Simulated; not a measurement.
# Cs2La2Cd2Ge6, a composed functional: a self-consistent calculation at fixed positions

Program: an electronic-structure code (development build), plane waves with its own PAW datasets. The cell is a known structure type with other elements put in, at an estimated volume, with no exact symmetry. It was generated, and needn't be a real material.

## Input

Lengths are in Å, energies in eV and positions fractional. Keys for the starting density, mixing and convergence are left out.

```yaml
crystal:
  lattice:
    - [4.21364124, -0.00728976, 0.01713124]
    - [2.11994159, -7.69702135, 0.06576747]
    - [-0.04493413, 0.08334642, -10.89715675]
  atoms:
    - { symbol: Cs, position: [0.743148, 0.502255, 0.732487] }
    - { symbol: Cs, position: [0.275099, 0.50347, 0.264186] }
    - { symbol: La, position: [0.053181, 0.999107, 0.488402] }
    - { symbol: La, position: [0.951257, 0.999769, 0.001288] }
    - { symbol: Cd, position: [0.48284, 0.07431, 0.765718] }
    - { symbol: Cd, position: [0.561365, 0.92795, 0.246607] }
    - { symbol: Ge, position: [0.079932, 0.871146, 0.745304] }
    - { symbol: Ge, position: [0.919838, 0.1554, 0.245568] }
    - { symbol: Ge, position: [0.322193, 0.254245, 0.519655] }
    - { symbol: Ge, position: [0.639685, 0.764894, 0.027381] }
    - { symbol: Ge, position: [0.560881, 0.739916, 0.453335] }
    - { symbol: Ge, position: [0.371001, 0.278689, 0.943966] }
kpoints:
  mp_grid: { grid: [5, 3, 2], shift: [0.5, 0.5, 0.5] }
magnetization:
  spin_polarized: false
scf:
  occupations: { method: gaussian, width: 0.1884 }
  lower_state_search: "off"
hamiltonian:
  pseudopotentials: { kind: paw }
  xc: { exchange: r2scan, correlation: pbesol }
basis:
  ecutwfc: 500
```

## Result

- Free energy: -66340.8707 eV per cell, -5528.4059 eV per atom (its zero depends on the PAW datasets)
- Energy extrapolated to zero smearing: -66340.7854 eV per cell
- Valence electrons: 164
- k-points at the start of the run: 15
- Spin: not polarised

Electrons near each atom are the smooth valence density's integral over a sphere (radii in Å: Cs 1.40, La 1.40, Cd 1.40, Ge 1.40). The spheres may overlap, only waves up to 11 Å⁻¹ are summed, and the values aren't ionic charges.

| Atom | Electrons |
|---|---|
| Cs 1 | 6.72 |
| Cs 2 | 6.72 |
| La 3 | 8.49 |
| La 4 | 8.44 |
| Cd 5 | 18.95 |
| Cd 6 | 18.89 |
| Ge 7 | 12.88 |
| Ge 8 | 12.86 |
| Ge 9 | 12.80 |
| Ge 10 | 12.90 |
| Ge 11 | 12.89 |
| Ge 12 | 12.79 |

Long-wave Fourier components of the smooth valence density, as its integral over the cell times exp(-iG·r), in electrons:

| h k l | d, Å | Re | Im |
|---|---|---|---|
| 0 0 1 | 10.896 | 0.36 | -0.82 |
| 0 1 0 | 7.693 | 51.1 | -1.12 |
| 0 1 -1 | 6.329 | -4.62 | -0.07 |
| 0 1 1 | 6.240 | 11.3 | -0.09 |
| 0 0 2 | 5.448 | -12.5 | 9.64 |
| 0 1 -2 | 4.478 | -25.4 | 1.27 |
| 0 1 2 | 4.415 | -18.0 | 2.22 |
| 1 1 0 | 4.067 | -26.8 | -0.17 |
| 1 0 0 | 4.060 | -30.4 | -1.23 |
| 0 2 0 | 3.846 | -8.53 | 5.41 |
| 1 1 -1 | 3.825 | 9.90 | 11.4 |
| 1 0 -1 | 3.810 | -16.8 | 10.4 |
| 1 0 1 | 3.800 | 14.5 | 10.5 |
| 1 1 1 | 3.796 | -17.7 | 10.9 |

This state isn't known to be the ground state.
